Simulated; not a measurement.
# Sn3Ho, HSE06: a self-consistent calculation at fixed positions

Program: an electronic-structure code (development build), plane waves with its own PAW datasets. The cell is a known structure type with other elements put in, at an estimated volume. It was generated, and needn't be a real material.

## Input

Lengths are in Å, energies in eV and positions fractional. Keys for the starting density, mixing and convergence are left out.

```yaml
crystal:
  lattice:
    - [4.610642, 0.0, 0.0]
    - [0.0, 4.610642, 0.0]
    - [0.0, 0.0, 4.610642]
  atoms:
    - { symbol: Sn, position: [0.0, 0.5, 0.5] }
    - { symbol: Sn, position: [0.5, 0.0, 0.5] }
    - { symbol: Sn, position: [0.5, 0.5, 0.0] }
    - { symbol: Ho, position: [0.0, 0.0, 0.0] }
kpoints:
  mp_grid: { grid: [2, 2, 2], shift: [0, 0, 0] }
magnetization:
  spin_polarized: false
scf:
  occupations: { method: fermi_dirac }
hamiltonian:
  pseudopotentials: { kind: paw }
  xc: hse06
basis:
  ecutwfc: 420
```

## Result

The hybrid ran on the mesh above. Its free energy and density were then corrected to a 4×4×4 mesh, by adding the change that a PBE run showed between the two meshes.

- Free energy: -29401.3035 eV per cell, -7350.3259 eV per atom (its zero depends on the PAW datasets)
- Valence electrons: 63
- Spin: not polarised

Electrons near each atom are the smooth valence density's integral over a sphere (radii in Å: Sn 1.40, Ho 1.40). The spheres may overlap, only waves up to 11 Å⁻¹ are summed, and the values aren't ionic charges.

| Atom | Electrons |
|---|---|
| Sn 1 | 12.25 |
| Sn 2 | 12.25 |
| Sn 3 | 12.25 |
| Ho 4 | 18.85 |

Long-wave Fourier components of the smooth valence density, as its integral over the cell times exp(-iG·r), in electrons:

| h k l | d, Å | Re | Im |
|---|---|---|---|
| 0 0 1 | 4.611 | 6.05 | 0.00 |
| 0 1 0 | 4.611 | 6.05 | 0.00 |
| 1 0 0 | 4.611 | 6.05 | 0.00 |
| 0 1 1 | 3.260 | 5.45 | 0.00 |
| 0 1 -1 | 3.260 | 5.44 | 0.00 |
| 1 0 1 | 3.260 | 5.45 | 0.00 |
| 1 0 -1 | 3.260 | 5.44 | 0.00 |
| 1 1 0 | 3.260 | 5.44 | 0.00 |
| 1 -1 0 | 3.260 | 5.45 | 0.00 |
| 1 1 1 | 2.662 | 34.2 | 0.00 |
| 1 1 -1 | 2.662 | 34.2 | 0.00 |
| 1 -1 1 | 2.662 | 34.2 | 0.00 |
| 1 -1 -1 | 2.662 | 34.2 | 0.00 |
| 0 0 2 | 2.305 | 29.5 | 0.00 |

A later search on this cell and these settings reached a state 153 meV per atom lower, so the state above isn't the ground state.
